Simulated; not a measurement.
# CrFe, PBE0: a self-consistent calculation at fixed positions

Program: an electronic-structure code (development build), plane waves with its own PAW datasets. The cell is a known structure type with other elements put in, at an estimated volume. It was generated, and needn't be a real material.

## Input

Lengths are in Å, energies in eV and positions fractional. Keys for the starting density, mixing and convergence are left out.

```yaml
crystal:
  lattice:
    - [2.786596, 0.0, 0.0]
    - [0.0, 2.786596, 0.0]
    - [0.0, 0.0, 2.786596]
  atoms:
    - { symbol: Cr, position: [0.0, 0.0, 0.0], spin: 3.0 }
    - { symbol: Fe, position: [0.5, 0.5, 0.5], spin: 4.0 }
kpoints:
  mp_grid: { grid: [6, 6, 6], shift: [0, 0, 0] }
magnetization:
  spin_polarized: true
scf:
  occupations: { method: fermi_dirac, width: 0.0351 }
hamiltonian:
  pseudopotentials: { kind: paw }
  xc: pbe0
basis:
  ecutwfc: 420
```

## Result

- Free energy: -7854.6980 eV per cell, -3927.3490 eV per atom (its zero depends on the PAW datasets)
- Energy extrapolated to zero smearing: -7854.6980 eV per cell
- Valence electrons: 30
- k-points at the start of the run: 20
- Spin: collinear
- Total spin moment of the cell: about 2.0 μB

Electrons near each atom are the smooth valence density's integral over a sphere (radii in Å: Cr 1.40, Fe 1.40). The spheres may overlap, only waves up to 11 Å⁻¹ are summed, and the values aren't ionic charges. The spin moments are the program's own, from other spheres that don't overlap.

| Atom | Electrons | Spin moment, μB |
|---|---|---|
| Cr 1 | 14.12 | -0.98 |
| Fe 2 | 16.26 | 3.20 |

Long-wave Fourier components of the smooth valence density, as the integral over the cell of the density times exp(-iG·r), in electrons:

| h k l | d, Å | Re | Im |
|---|---|---|---|
| 0 0 1 | 2.787 | -1.95 | 0.00 |
| 0 1 0 | 2.787 | -1.95 | 0.00 |
| 1 0 0 | 2.787 | -1.95 | 0.00 |
| 0 1 1 | 1.970 | 14.6 | 0.00 |
| 0 1 -1 | 1.970 | 14.6 | 0.00 |
| 1 0 1 | 1.970 | 14.6 | 0.00 |
| 1 0 -1 | 1.970 | 14.6 | 0.00 |
| 1 1 0 | 1.970 | 14.6 | 0.00 |
| 1 -1 0 | 1.970 | 14.6 | 0.00 |
| 1 1 1 | 1.609 | -1.58 | 0.00 |
| 1 1 -1 | 1.609 | -1.58 | 0.00 |
| 1 -1 1 | 1.609 | -1.58 | 0.00 |
| 1 -1 -1 | 1.609 | -1.58 | 0.00 |
| 0 0 2 | 1.393 | 9.21 | 0.00 |

This state isn't known to be the ground state.
